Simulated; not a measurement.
# GeS4Ag2Ba, BLYP: a self-consistent calculation at fixed positions

Program: an electronic-structure code (development build), plane waves with its own PAW datasets. The cell is a crystal's, with a point defect. It was generated, and needn't be a real material.

## Input

Lengths are in Å, energies in eV and positions fractional. Keys for the starting density, mixing and convergence are left out.

```yaml
crystal:
  lattice:
    - [-3.305029, 3.308221, 3.874997]
    - [3.314965, -3.320981, 3.894327]
    - [3.29437, 3.310321, -3.885864]
  atoms:
    - { symbol: Ge, position: [0.464898, 0.449097, 0.966335] }
    - { symbol: S, position: [0.764603, 0.22305, 0.465948] }
    - { symbol: Ag, position: [0.247651, 0.721801, 0.479501] }
    - { symbol: S, position: [0.494667, 0.503897, 0.324625] }
    - { symbol: S, position: [0.463217, 0.857813, 0.028822] }
    - { symbol: Ag, position: [0.145326, 0.144085, 0.590703] }
    - { symbol: S, position: [0.853258, 0.486271, 0.023845] }
    - { symbol: Ba, position: [0.03129, 0.018903, 0.023087] }
kpoints:
  mp_grid: { grid: [4, 4, 4], shift: [0.0, 0.5, 0.0] }
magnetization:
  spin_polarized: false
scf:
  occupations: { method: fermi_dirac }
  lower_state_search: "off"
hamiltonian:
  pseudopotentials: { kind: paw }
  xc: blyp
basis:
  ecutwfc: 420
```

## Result

- Free energy: -29110.9343 eV per cell, -3638.8668 eV per atom (its zero depends on the PAW datasets)
- Energy extrapolated to zero smearing: -29110.9240 eV per cell
- Valence electrons: 86
- k-points at the start of the run: 32
- Spin: not polarised

Electrons near each atom are the smooth valence density's integral over a sphere (radii in Å: Ge 1.40, S 1.32, Ag 1.40, Ba 1.40). The spheres may overlap, only waves up to 11 Å⁻¹ are summed, and the values aren't ionic charges.

| Atom | Electrons |
|---|---|
| Ge 1 | 14.30 |
| S 2 | 5.32 |
| Ag 3 | 18.21 |
| S 4 | 5.75 |
| S 5 | 5.41 |
| Ag 6 | 18.69 |
| S 7 | 5.47 |
| Ba 8 | 7.43 |

Long-wave Fourier components of the smooth valence density, as the integral over the cell of the density times exp(-iG·r), in electrons:

| h k l | d, Å | Re | Im |
|---|---|---|---|
| 0 1 -1 | 5.046 | -20.1 | -8.76 |
| 0 1 0 | 5.040 | -3.26 | -2.54 |
| 1 0 0 | 5.030 | -0.94 | -26.0 |
| 1 0 -1 | 5.028 | -20.0 | 15.0 |
| 1 -1 0 | 4.684 | 11.7 | 1.54 |
| 0 0 1 | 4.669 | -9.25 | 1.89 |
| 1 1 -1 | 3.885 | -11.8 | 12.6 |
| 1 -1 1 | 3.309 | 13.7 | 4.50 |
| 1 -1 -1 | 3.305 | 11.9 | -13.8 |
| 0 2 -1 | 2.996 | 23.3 | 24.5 |
| 1 1 -2 | 2.987 | 35.2 | -15.8 |
| 1 1 0 | 2.986 | 23.4 | -10.2 |
| 2 0 -1 | 2.984 | 23.2 | 17.4 |
| 1 -2 1 | 2.772 | -16.2 | -5.98 |

This state isn't known to be the ground state.
